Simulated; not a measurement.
# O3PbTi, B3LYP: a self-consistent calculation at fixed positions

Program: an electronic-structure code (development build), plane waves with its own PAW datasets. The cell matches entry 1521255 of the Crystallography Open Database, at 1.024 times its volume per atom.

## Input

Lengths are in Å, energies in eV and positions fractional. Keys for the starting density, mixing and convergence are left out.

```yaml
crystal:
  lattice:
    - [3.9345961, 0.0, 0.0]
    - [0.0, 3.9345961, 0.0]
    - [0.0, 0.0, 4.16731165]
  atoms:
    - { symbol: O, position: [0.5, 0.0, 0.613] }
    - { symbol: O, position: [0.0, 0.5, 0.613] }
    - { symbol: O, position: [0.5, 0.5, 0.1339] }
    - { symbol: Pb, position: [0.0, 0.0, 0.0] }
    - { symbol: Ti, position: [0.5, 0.5, 0.5281], spin: 1.0 }
kpoints:
  mp_grid: { grid: [3, 3, 3], shift: [0, 0, 0] }
magnetization:
  spin_polarized: true
scf:
  occupations: { method: fermi_dirac, width: 0.0406 }
hamiltonian:
  pseudopotentials: { kind: paw }
  xc: b3lyp
basis:
  ecutwfc: 420
```

## Result

The hybrid ran on the mesh above. Its free energy and density were then corrected to a 5×5×4 mesh, by adding the change that a BLYP run showed between the two meshes.

- Free energy: -16139.2396 eV per cell, -3227.8479 eV per atom (its zero depends on the PAW datasets)
- Valence electrons: 44
- k-points at the start of the run: 6
- Spin: collinear, with every site's spin moment under 0.01 μB

Electrons near each atom are the smooth valence density's integral over a sphere (radii in Å: O 0.95, Pb 1.40, Ti 1.40). The spheres may overlap, only waves up to 11 Å⁻¹ are summed, and the values aren't ionic charges.

| Atom | Electrons |
|---|---|
| O 1 | 5.75 |
| O 2 | 5.75 |
| O 3 | 5.83 |
| Pb 4 | 11.79 |
| Ti 5 | 12.32 |

Long-wave Fourier components of the smooth valence density, as its integral over the cell times exp(-iG·r), in electrons:

| h k l | d, Å | Re | Im |
|---|---|---|---|
| 0 0 1 | 4.167 | -3.52 | 4.44 |
| 0 1 0 | 3.935 | -4.33 | 0.00 |
| 1 0 0 | 3.935 | -4.33 | 0.00 |
| 0 1 1 | 2.861 | 11.0 | 2.06 |
| 0 1 -1 | 2.861 | 11.0 | -2.06 |
| 1 0 1 | 2.861 | 11.0 | 2.06 |
| 1 0 -1 | 2.861 | 11.0 | -2.06 |
| 1 1 0 | 2.782 | 9.25 | 0.00 |
| 1 -1 0 | 2.782 | 9.25 | 0.00 |
| 1 1 1 | 2.314 | 7.87 | -6.59 |
| 1 1 -1 | 2.314 | 7.87 | 6.59 |
| 1 -1 1 | 2.314 | 7.87 | -6.59 |
| 1 -1 -1 | 2.314 | 7.87 | 6.59 |
| 0 0 2 | 2.084 | 9.85 | -11.4 |

This state isn't known to be the ground state. A hybrid can settle in a wrong state on a partly filled d or f shell, so these values are doubtful.
